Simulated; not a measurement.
# Ni5Tb, PBE +U: a self-consistent calculation at fixed positions

Program: an electronic-structure code (development build), plane waves with its own PAW datasets. The cell is a known structure type with other elements put in, at an estimated volume. It was generated, and needn't be a real material.

## Input

Lengths are in Å, energies in eV and positions fractional. Keys for the starting density, mixing and convergence are left out.

```yaml
crystal:
  lattice:
    - [2.39757229, 4.15271102, 0.0]
    - [-2.39757229, 4.15271102, 0.0]
    - [0.0, 0.0, 3.83124192]
  atoms:
    - { symbol: Ni, position: [0.3333, 0.3334, 0.0], spin: 2.0 }
    - { symbol: Ni, position: [0.6666, 0.6667, 0.0], spin: -2.0 }
    - { symbol: Tb, position: [0.0, 0.0, 0.0], spin: 6.0 }
    - { symbol: Ni, position: [0.5, 0.5, 0.5], spin: -2.0 }
    - { symbol: Ni, position: [0.5, 0.0, 0.5], spin: 2.0 }
    - { symbol: Ni, position: [0.0, 0.5, 0.5], spin: -2.0 }
kpoints:
  mp_grid: { grid: [4, 4, 5], shift: [0.0, 0.0, 0.0] }
magnetization:
  spin_polarized: true
scf:
  occupations: { method: cold, width: 0.0773 }
hamiltonian:
  pseudopotentials: { kind: paw }
  xc: pbe
  hubbard:
    projectors: all-electron-ortho-atomic
    sites:
      - { species: Ni, l: d, u_eff: 2.23 }
      - { species: Tb, l: f, u_eff: 7.45 }
basis:
  ecutwfc: 420
```

## Result

- Free energy: -39138.1873 eV per cell, -6523.0312 eV per atom (its zero depends on the PAW datasets)
- Energy extrapolated to zero smearing: -39138.1883 eV per cell
- Valence electrons: 109
- k-points at the start of the run: 30
- Spin: collinear
- Total spin moment of the cell: about 4.4 μB

Electrons near each atom are the smooth valence density's integral over a sphere (radii in Å: Ni 1.38, Tb 1.40). The spheres may overlap, only waves up to 11 Å⁻¹ are summed, and the values aren't ionic charges. The spin moments are the program's own, from other spheres that don't overlap.

| Atom | Electrons | Spin moment, μB |
|---|---|---|
| Ni 1 | 18.07 | -0.37 |
| Ni 2 | 18.07 | -0.37 |
| Tb 3 | 16.92 | 6.08 |
| Ni 4 | 18.04 | -0.46 |
| Ni 5 | 18.04 | -0.45 |
| Ni 6 | 18.04 | -0.46 |

Long-wave Fourier components of the smooth valence density, as its integral over the cell times exp(-iG·r), in electrons:

| h k l | d, Å | Re | Im |
|---|---|---|---|
| 0 1 0 | 4.153 | -16.8 | 0.00 |
| 1 0 0 | 4.153 | -16.8 | 0.00 |
| 1 1 0 | 4.153 | -16.7 | 0.00 |
| 0 0 1 | 3.831 | -1.44 | 0.00 |
| 0 1 1 | 2.816 | 10.9 | 0.00 |
| 0 1 -1 | 2.816 | 10.9 | 0.00 |
| 1 0 1 | 2.816 | 10.9 | 0.00 |
| 1 0 -1 | 2.816 | 10.9 | 0.00 |
| 1 1 1 | 2.816 | 10.9 | 0.00 |
| 1 1 -1 | 2.816 | 10.9 | 0.00 |
| 1 -1 0 | 2.398 | 21.3 | 0.02 |
| 1 2 0 | 2.398 | 21.3 | -0.01 |
| 2 1 0 | 2.398 | 21.3 | 0.01 |
| 0 2 0 | 2.076 | 29.5 | 0.01 |

This state isn't known to be the ground state. An open f shell has many self-consistent states, and a run often ends in a higher one.
